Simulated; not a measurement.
# Ni2Se2Tl, BLYP: a self-consistent calculation at fixed positions

Program: an electronic-structure code (development build), plane waves with its own PAW datasets. The cell matches entry 1538748 of the Crystallography Open Database, at 0.995 times its volume per atom.

## Input

Lengths are in Å, energies in eV and positions fractional. Keys for the starting density, mixing and convergence are left out.

```yaml
crystal:
  lattice:
    - [0.0, 3.859102, 0.0]
    - [3.859102, 0.0, 0.0]
    - [1.929551, 1.929551, -6.693036]
  atoms:
    - { symbol: Ni, position: [0.75, 0.25, 0.5] }
    - { symbol: Ni, position: [0.25, 0.75, 0.5] }
    - { symbol: Se, position: [0.36, 0.36, 0.28] }
    - { symbol: Se, position: [0.64, 0.64, 0.72] }
    - { symbol: Tl, position: [0.0, 0.0, 0.0] }
kpoints:
  mp_grid: { grid: [5, 5, 3], shift: [0.5, 0.5, 0.5] }
magnetization:
  spin_polarized: false
scf:
  occupations: { method: fermi_dirac }
  lower_state_search: "off"
hamiltonian:
  pseudopotentials: { kind: paw }
  xc: blyp
basis:
  ecutwfc: 420
```

## Result

- Free energy: -34130.0622 eV per cell, -6826.0124 eV per atom (its zero depends on the PAW datasets)
- Energy extrapolated to zero smearing: -34129.9559 eV per cell
- Valence electrons: 81
- k-points at the start of the run: 24
- Spin: not polarised

Electrons near each atom are the smooth valence density's integral over a sphere (radii in Å: Ni 1.38, Se 1.40, Tl 1.40). The spheres may overlap, only waves up to 11 Å⁻¹ are summed, and the values aren't ionic charges.

| Atom | Electrons |
|---|---|
| Ni 1 | 17.68 |
| Ni 2 | 17.68 |
| Se 3 | 15.12 |
| Se 4 | 15.12 |
| Tl 5 | 11.22 |

Long-wave Fourier components of the smooth valence density, as the integral over the cell of the density times exp(-iG·r), in electrons:

| h k l | d, Å | Re | Im |
|---|---|---|---|
| 0 0 1 | 6.693 | -28.1 | 0.00 |
| 0 1 0 | 3.708 | -7.26 | 0.00 |
| 0 1 1 | 3.708 | -7.26 | 0.00 |
| 1 0 0 | 3.708 | -7.26 | 0.00 |
| 1 0 1 | 3.708 | -7.26 | 0.00 |
| 0 0 2 | 3.346 | 14.7 | 0.00 |
| 0 1 2 | 2.919 | 25.4 | 0.00 |
| 0 1 -1 | 2.919 | 25.4 | 0.00 |
| 1 0 2 | 2.919 | 25.4 | 0.00 |
| 1 0 -1 | 2.919 | 25.4 | 0.00 |
| 1 1 1 | 2.729 | 0.67 | 0.00 |
| 1 -1 0 | 2.729 | 0.66 | 0.00 |
| 1 1 0 | 2.527 | 26.9 | 0.00 |
| 1 1 2 | 2.527 | 26.9 | 0.00 |

This state isn't known to be the ground state. Spin polarisation was switched off, and a magnetic state may lie much lower.
